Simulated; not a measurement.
# Pt5Ca, a composed functional: a self-consistent calculation at fixed positions

Program: an electronic-structure code (development build), plane waves with its own PAW datasets. The cell is a known structure type with other elements put in, then strained and with its atoms displaced. It was generated, and needn't be a real material.

## Input

Lengths are in Å, energies in eV and positions fractional. Keys for the starting density, mixing and convergence are left out.

```yaml
crystal:
  lattice:
    - [5.446056, 0.062229, -0.054343]
    - [-2.669136, 4.570424, 0.082901]
    - [-0.043942, 0.052034, 4.422676]
  atoms:
    - { symbol: Pt, position: [0.519224, 0.959296, 0.522416] }
    - { symbol: Pt, position: [0.506056, 0.442967, 0.600002] }
    - { symbol: Pt, position: [0.993405, 0.484991, 0.543843] }
    - { symbol: Pt, position: [0.304309, 0.631957, 0.089902] }
    - { symbol: Pt, position: [0.605501, 0.26136, 0.970584] }
    - { symbol: Ca, position: [0.986055, 0.029679, 0.020759] }
kpoints:
  mp_grid: { grid: [2, 2, 2], shift: [0, 0, 0] }
magnetization:
  spin_polarized: false
scf:
  occupations: { method: fermi_dirac, width: 0.0165 }
hamiltonian:
  pseudopotentials: { kind: paw }
  xc: { exchange: pbe, correlation: pbe, exx: { coeff: 0.216 } }
basis:
  ecutwfc: 420
```

## Result

The hybrid ran on the mesh above. Its free energy and density were then corrected to a 4×4×4 mesh, by adding the change that a PBE run showed between the two meshes.

- Free energy: -64429.2136 eV per cell, -10738.2023 eV per atom (its zero depends on the PAW datasets)
- Valence electrons: 100
- k-points at the start of the run: 8
- Spin: not polarised

Electrons near each atom are the smooth valence density's integral over a sphere (radii in Å: Pt 1.40, Ca 1.40). The spheres may overlap, only waves up to 11 Å⁻¹ are summed, and the values aren't ionic charges.

| Atom | Electrons |
|---|---|
| Pt 1 | 17.25 |
| Pt 2 | 17.66 |
| Pt 3 | 17.14 |
| Pt 4 | 17.15 |
| Pt 5 | 17.71 |
| Ca 6 | 8.45 |

Long-wave Fourier components of the smooth valence density, as its integral over the cell times exp(-iG·r), in electrons:

| h k l | d, Å | Re | Im |
|---|---|---|---|
| 1 0 0 | 4.734 | -23.2 | -1.21 |
| 1 -1 0 | 4.638 | -22.2 | 3.37 |
| 0 1 0 | 4.600 | -17.3 | -7.87 |
| 0 0 1 | 4.421 | -5.92 | 8.18 |
| 1 -1 -1 | 3.248 | -1.53 | -2.96 |
| 1 0 -1 | 3.240 | 10.9 | 1.69 |
| 0 1 1 | 3.227 | 15.9 | -8.40 |
| 1 0 1 | 3.223 | -4.55 | -9.52 |
| 1 -1 1 | 3.154 | 16.9 | 2.19 |
| 0 1 -1 | 3.150 | -1.74 | 0.78 |
| 2 -1 0 | 2.722 | 13.6 | 5.94 |
| 1 1 0 | 2.699 | 10.3 | 10.9 |
| 1 -2 0 | 2.645 | 16.6 | 5.89 |
| 2 0 0 | 2.367 | 24.4 | -3.94 |

This state isn't known to be the ground state.
